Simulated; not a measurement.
# Re2O4, PBE: a self-consistent calculation at fixed positions

Program: an electronic-structure code (development build), plane waves with its own PAW datasets. The cell is a known structure type with other elements put in, at an estimated volume. It was generated, and needn't be a real material.

## Input

Lengths are in Å, energies in eV and positions fractional. Keys for the starting density, mixing and convergence are left out.

```yaml
crystal:
  lattice:
    - [4.75559614, 0.0, 0.0]
    - [0.0, 4.75559614, 0.0]
    - [0.0, 0.0, 3.1260991]
  atoms:
    - { symbol: Re, position: [0.0, 0.0, 0.0], spin: 3.0 }
    - { symbol: Re, position: [0.5, 0.5, 0.5], spin: 3.0 }
    - { symbol: O, position: [0.304, 0.304, 0.0] }
    - { symbol: O, position: [0.696, 0.696, 0.0] }
    - { symbol: O, position: [0.804, 0.196, 0.5] }
    - { symbol: O, position: [0.196, 0.804, 0.5] }
kpoints:
  mp_grid: { grid: [4, 4, 6], shift: [0.5, 0.5, 0.5] }
magnetization:
  spin_polarized: true
scf:
  occupations: { method: fermi_dirac, width: 0.0126 }
hamiltonian:
  pseudopotentials: { kind: paw }
  xc: pbe
basis:
  ecutwfc: 420
```

## Result

- Free energy: -24003.1679 eV per cell, -4000.5280 eV per atom (its zero depends on the PAW datasets)
- Energy extrapolated to zero smearing: -24003.1670 eV per cell
- Valence electrons: 54
- k-points at the start of the run: 48 (the crystal's symmetry wasn't imposed)
- Spin: collinear
- Total spin moment of the cell: about 0.0 μB

Electrons near each atom are the smooth valence density's integral over a sphere (radii in Å: Re 1.40, O 0.95). The spheres may overlap, only waves up to 11 Å⁻¹ are summed, and the values aren't ionic charges. The spin moments are the program's own, from other spheres that don't overlap.

| Atom | Electrons | Spin moment, μB |
|---|---|---|
| Re 1 | 13.88 | -0.97 |
| Re 2 | 13.88 | 0.97 |
| O 3 | 5.75 | 0.04 |
| O 4 | 5.75 | 0.04 |
| O 5 | 5.75 | -0.04 |
| O 6 | 5.75 | -0.04 |

Long-wave Fourier components of the smooth valence density, as its integral over the cell times exp(-iG·r), in electrons:

| h k l | d, Å | Re | Im |
|---|---|---|---|
| 1 1 0 | 3.363 | 20.0 | 0.00 |
| 1 -1 0 | 3.363 | 20.0 | 0.00 |
| 0 1 1 | 2.612 | 8.54 | 0.00 |
| 0 1 -1 | 2.612 | 8.54 | 0.00 |
| 1 0 1 | 2.612 | 8.54 | 0.00 |
| 1 0 -1 | 2.612 | 8.54 | 0.00 |
| 0 2 0 | 2.378 | 0.85 | 0.00 |
| 2 0 0 | 2.378 | 0.85 | 0.00 |
| 1 1 1 | 2.290 | -12.5 | 0.00 |
| 1 1 -1 | 2.290 | -12.5 | 0.00 |
| 1 -1 1 | 2.290 | 12.5 | 0.00 |
| 1 -1 -1 | 2.290 | 12.5 | 0.00 |
| 1 2 0 | 2.127 | 7.77 | 0.00 |
| 1 -2 0 | 2.127 | -7.77 | 0.00 |

This state isn't known to be the ground state.
